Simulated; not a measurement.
# La4P8, a composed functional: a self-consistent calculation at fixed positions

Program: an electronic-structure code (development build), plane waves with its own PAW datasets. The cell is a known structure type with other elements put in, at an estimated volume. It was generated, and needn't be a real material.

## Input

Lengths are in Å, energies in eV and positions fractional. Keys for the starting density, mixing and convergence are left out.

```yaml
crystal:
  lattice:
    - [5.894524, 0.0, 0.0]
    - [-2.947262, 5.104808, 0.0]
    - [0.0, 0.0, 9.62776]
  atoms:
    - { symbol: La, position: [0.3333, 0.6667, 0.058] }
    - { symbol: La, position: [0.6666, 0.3333, 0.558] }
    - { symbol: La, position: [0.3333, 0.6667, 0.442] }
    - { symbol: La, position: [0.6667, 0.3334, 0.942] }
    - { symbol: P, position: [0.833, 0.666, 0.25] }
    - { symbol: P, position: [0.167, 0.833, 0.75] }
    - { symbol: P, position: [0.334, 0.167, 0.25] }
    - { symbol: P, position: [0.167, 0.334, 0.75] }
    - { symbol: P, position: [0.833, 0.167, 0.25] }
    - { symbol: P, position: [0.666, 0.833, 0.75] }
    - { symbol: P, position: [0.0, 0.0, 0.0] }
    - { symbol: P, position: [0.0, 0.0, 0.5] }
kpoints:
  mp_grid: { grid: [4, 4, 2], shift: [0.0, 0.0, 0.5] }
magnetization:
  spin_polarized: false
scf:
  occupations: { method: fermi_dirac }
  lower_state_search: "off"
hamiltonian:
  pseudopotentials: { kind: paw }
  xc: { exchange: slater, correlation: lda }
basis:
  ecutwfc: 420
```

## Result

- Free energy: -30115.0394 eV per cell, -2509.5866 eV per atom (its zero depends on the PAW datasets)
- Energy extrapolated to zero smearing: -30114.8078 eV per cell
- Valence electrons: 84
- k-points at the start of the run: 10
- Spin: not polarised

Electrons near each atom are the smooth valence density's integral over a sphere (radii in Å: La 1.40, P 1.39). The spheres may overlap, only waves up to 11 Å⁻¹ are summed, and the values aren't ionic charges.

| Atom | Electrons |
|---|---|
| La 1 | 8.18 |
| La 2 | 8.18 |
| La 3 | 8.18 |
| La 4 | 8.18 |
| P 5 | 4.11 |
| P 6 | 4.11 |
| P 7 | 4.11 |
| P 8 | 4.11 |
| P 9 | 4.11 |
| P 10 | 4.11 |
| P 11 | 4.10 |
| P 12 | 4.10 |

Long-wave Fourier components of the smooth valence density, as its integral over the cell times exp(-iG·r), in electrons:

| h k l | d, Å | Re | Im |
|---|---|---|---|
| 0 1 0 | 5.105 | -4.24 | 0.00 |
| 1 0 0 | 5.105 | -4.24 | 0.00 |
| 1 -1 0 | 5.105 | -4.25 | 0.00 |
| 0 0 2 | 4.814 | 7.62 | 0.00 |
| 0 1 1 | 4.510 | 2.61 | 0.00 |
| 0 1 -1 | 4.510 | -2.62 | 0.00 |
| 1 0 1 | 4.510 | -2.61 | 0.00 |
| 1 0 -1 | 4.510 | 2.62 | 0.00 |
| 1 -1 1 | 4.510 | 2.61 | 0.00 |
| 1 -1 -1 | 4.510 | -2.61 | 0.00 |
| 0 1 2 | 3.502 | -5.02 | 0.00 |
| 0 1 -2 | 3.502 | -5.02 | 0.00 |
| 1 0 2 | 3.502 | -5.02 | 0.00 |
| 1 0 -2 | 3.502 | -5.02 | 0.00 |

This state isn't known to be the ground state.
